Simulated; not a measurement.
# Ti12Si24, a composed functional: a self-consistent calculation at fixed positions

Program: an electronic-structure code (development build), plane waves with its own PAW datasets. The cell is a slab in vacuum. It was generated, and needn't be a real material.

## Input

Lengths are in Å, energies in eV and positions fractional. Keys for the starting density, mixing and convergence are left out.

```yaml
crystal:
  lattice:
    - [4.826402, 0.0, 0.0]
    - [-1.319388, 4.884675, 0.0]
    - [0.0, 0.0, 38.80363041]
  atoms:
    - { symbol: Ti, position: [0.064337, 0.95986, 0.21905167] }
    - { symbol: Ti, position: [0.493551, 0.609004, 0.31682977] }
    - { symbol: Ti, position: [0.929153, 0.278261, 0.41498907] }
    - { symbol: Ti, position: [0.357191, 0.920408, 0.5127132] }
    - { symbol: Ti, position: [0.789826, 0.57649, 0.6112537] }
    - { symbol: Ti, position: [0.236473, 0.231854, 0.70955216] }
    - { symbol: Ti, position: [0.873711, 0.196129, 0.29197263] }
    - { symbol: Ti, position: [0.318733, 0.847769, 0.38962508] }
    - { symbol: Ti, position: [0.744686, 0.508227, 0.48776836] }
    - { symbol: Ti, position: [0.166039, 0.164603, 0.58544863] }
    - { symbol: Ti, position: [0.609827, 0.817989, 0.68417804] }
    - { symbol: Ti, position: [0.063009, 0.483687, 0.78094833] }
    - { symbol: Si, position: [0.017188, 0.720502, 0.28597973] }
    - { symbol: Si, position: [0.439624, 0.385003, 0.38154402] }
    - { symbol: Si, position: [0.879341, 0.036468, 0.4810704] }
    - { symbol: Si, position: [0.316721, 0.689901, 0.57838297] }
    - { symbol: Si, position: [0.741953, 0.339083, 0.67674721] }
    - { symbol: Si, position: [0.162376, 0.992687, 0.77342136] }
    - { symbol: Si, position: [0.54352, 0.833493, 0.25328442] }
    - { symbol: Si, position: [0.961993, 0.489072, 0.3488816] }
    - { symbol: Si, position: [0.390511, 0.147057, 0.44777294] }
    - { symbol: Si, position: [0.845081, 0.812399, 0.54518249] }
    - { symbol: Si, position: [0.270684, 0.455406, 0.6424782] }
    - { symbol: Si, position: [0.704503, 0.121432, 0.73868175] }
    - { symbol: Si, position: [0.923237, 0.424958, 0.22699526] }
    - { symbol: Si, position: [0.356474, 0.076975, 0.32663719] }
    - { symbol: Si, position: [0.794533, 0.749474, 0.42261556] }
    - { symbol: Si, position: [0.226612, 0.389219, 0.52090305] }
    - { symbol: Si, position: [0.648032, 0.040773, 0.61887176] }
    - { symbol: Si, position: [0.100145, 0.700459, 0.71719383] }
    - { symbol: Si, position: [0.405774, 0.307141, 0.25985334] }
    - { symbol: Si, position: [0.835861, 0.967291, 0.35740795] }
    - { symbol: Si, position: [0.272777, 0.623529, 0.45613568] }
    - { symbol: Si, position: [0.707615, 0.273422, 0.55423847] }
    - { symbol: Si, position: [0.137596, 0.945541, 0.65197272] }
    - { symbol: Si, position: [0.571705, 0.576948, 0.7491065] }
kpoints:
  mp_grid: { grid: [4, 4, 1], shift: [0.5, 0.5, 0.0] }
magnetization:
  spin_polarized: false
scf:
  occupations: { method: fermi_dirac }
  lower_state_search: "off"
hamiltonian:
  pseudopotentials: { kind: paw }
  xc: { exchange: r2scan, correlation: pbe }
efield:
  axis: 3
  dipole_correction: true
basis:
  ecutwfc: 500
```

## Result

- Free energy: -45396.8741 eV per cell, -1261.0243 eV per atom (its zero depends on the PAW datasets)
- Energy extrapolated to zero smearing: -45396.6123 eV per cell
- Valence electrons: 240
- k-points at the start of the run: 8
- Spin: not polarised

Electrons near each atom are the smooth valence density's integral over a sphere (radii in Å: Ti 1.40, Si 1.40). The spheres may overlap, only waves up to 11 Å⁻¹ are summed, and the values aren't ionic charges.

| Atom | Electrons |
|---|---|
| Ti 1 | 10.71 |
| Ti 2 | 11.06 |
| Ti 3 | 11.01 |
| Ti 4 | 11.05 |
| Ti 5 | 11.01 |
| Ti 6 | 11.09 |
| Ti 7 | 11.05 |
| Ti 8 | 11.04 |
| Ti 9 | 11.01 |
| Ti 10 | 11.06 |
| Ti 11 | 11.05 |
| Ti 12 | 10.78 |
| Si 13 | 3.44 |
| Si 14 | 3.45 |
| Si 15 | 3.46 |
| Si 16 | 3.44 |
| Si 17 | 3.45 |
| Si 18 | 3.24 |
| Si 19 | 3.34 |
| Si 20 | 3.46 |
| Si 21 | 3.43 |
| Si 22 | 3.46 |
| Si 23 | 3.44 |
| Si 24 | 3.41 |
| Si 25 | 3.18 |
| Si 26 | 3.46 |
| Si 27 | 3.42 |
| Si 28 | 3.45 |
| Si 29 | 3.45 |
| Si 30 | 3.45 |
| Si 31 | 3.38 |
| Si 32 | 3.45 |
| Si 33 | 3.46 |
| Si 34 | 3.43 |
| Si 35 | 3.44 |
| Si 36 | 3.35 |

Long-wave Fourier components of the smooth valence density, as its integral over the cell times exp(-iG·r), in electrons:

| h k l | d, Å | Re | Im |
|---|---|---|---|
| 0 0 1 | 38.804 | -124 | 0.40 |
| 0 0 2 | 19.402 | -33.1 | 0.24 |
| 0 0 3 | 12.934 | 27.7 | -0.58 |
| 0 0 4 | 9.701 | 25.4 | -0.36 |
| 0 0 5 | 7.761 | -4.86 | 1.07 |
| 0 0 6 | 6.467 | -13.9 | -0.25 |
| 0 0 7 | 5.543 | -2.34 | -0.98 |
| 0 1 0 | 4.885 | -0.16 | -2.47 |
| 0 0 8 | 4.851 | 1.61 | 0.88 |
| 0 1 1 | 4.846 | 2.67 | -11.4 |
| 0 1 -1 | 4.846 | -1.78 | 11.2 |
| 0 1 2 | 4.737 | -0.12 | -4.44 |
| 0 1 -2 | 4.737 | -1.11 | 10.5 |
| 1 0 0 | 4.659 | 13.7 | -5.96 |

This state isn't known to be the ground state.
